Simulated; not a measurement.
# Cu4Pb2O4, r2SCAN: a self-consistent calculation at fixed positions

Program: an electronic-structure code (development build), plane waves with its own PAW datasets. The cell is strained, with displaced atoms. It was generated, and needn't be a real material.

## Input

Lengths are in Å, energies in eV and positions fractional. Keys for the starting density, mixing and convergence are left out.

```yaml
crystal:
  lattice:
    - [4.222253, 4.259794, 0.001304]
    - [4.221176, -4.258725, 0.003771]
    - [4.179603, 0.001846, -4.544422]
  atoms:
    - { symbol: Cu, position: [0.96088, 0.990455, 0.00516] }
    - { symbol: Cu, position: [0.978536, 0.980153, 0.527326] }
    - { symbol: Pb, position: [0.349077, 0.651784, 0.721397] }
    - { symbol: Pb, position: [0.619165, 0.354163, 0.270409] }
    - { symbol: O, position: [0.349716, 0.979648, 0.804515] }
    - { symbol: O, position: [0.98945, 0.64646, 0.738522] }
    - { symbol: O, position: [0.662101, 0.989645, 0.204573] }
    - { symbol: O, position: [0.971425, 0.349757, 0.359719] }
    - { symbol: Cu, position: [0.503103, 0.947394, 0.017774] }
    - { symbol: Cu, position: [0.986141, 0.534886, 0.468614] }
kpoints:
  mp_grid: { grid: [4, 4, 4], shift: [0.5, 0.5, 0.0] }
magnetization:
  spin_polarized: false
scf:
  occupations: { method: fermi_dirac, width: 0.0121 }
  lower_state_search: "off"
hamiltonian:
  pseudopotentials: { kind: paw }
  xc: r2scan
basis:
  ecutwfc: 500
```

## Result

- Free energy: -52636.0216 eV per cell, -5263.6022 eV per atom (its zero depends on the PAW datasets)
- Energy extrapolated to zero smearing: -52636.0216 eV per cell
- Valence electrons: 128
- k-points at the start of the run: 32
- Spin: not polarised

Electrons near each atom are the smooth valence density's integral over a sphere (radii in Å: Cu 1.40, Pb 1.40, O 0.95). The spheres may overlap, only waves up to 11 Å⁻¹ are summed, and the values aren't ionic charges.

| Atom | Electrons |
|---|---|
| Cu 1 | 19.36 |
| Cu 2 | 18.79 |
| Pb 3 | 12.00 |
| Pb 4 | 11.83 |
| O 5 | 5.65 |
| O 6 | 5.72 |
| O 7 | 5.84 |
| O 8 | 5.86 |
| Cu 9 | 18.77 |
| Cu 10 | 19.57 |

Long-wave Fourier components of the smooth valence density, as the integral over the cell of the density times exp(-iG·r), in electrons:

| h k l | d, Å | Re | Im |
|---|---|---|---|
| 0 1 0 | 5.023 | 25.0 | 13.6 |
| 1 0 0 | 5.022 | 24.0 | 8.38 |
| 1 0 1 | 4.992 | -12.4 | 4.05 |
| 0 1 1 | 4.989 | 16.2 | 6.40 |
| 0 0 1 | 4.547 | -3.13 | -1.74 |
| 1 -1 0 | 4.259 | -15.3 | 3.51 |
| 1 1 1 | 4.221 | -0.73 | 1.94 |
| 1 -1 1 | 3.109 | -0.74 | 13.7 |
| 1 1 0 | 3.109 | 5.20 | 5.99 |
| 1 -1 -1 | 3.108 | 2.93 | 6.17 |
| 1 1 2 | 3.079 | 1.47 | -8.98 |
| 2 0 1 | 2.999 | -25.9 | -4.52 |
| 0 2 1 | 2.998 | 23.8 | 8.94 |
| 0 1 -1 | 2.713 | 47.9 | -0.01 |

This state isn't known to be the ground state.
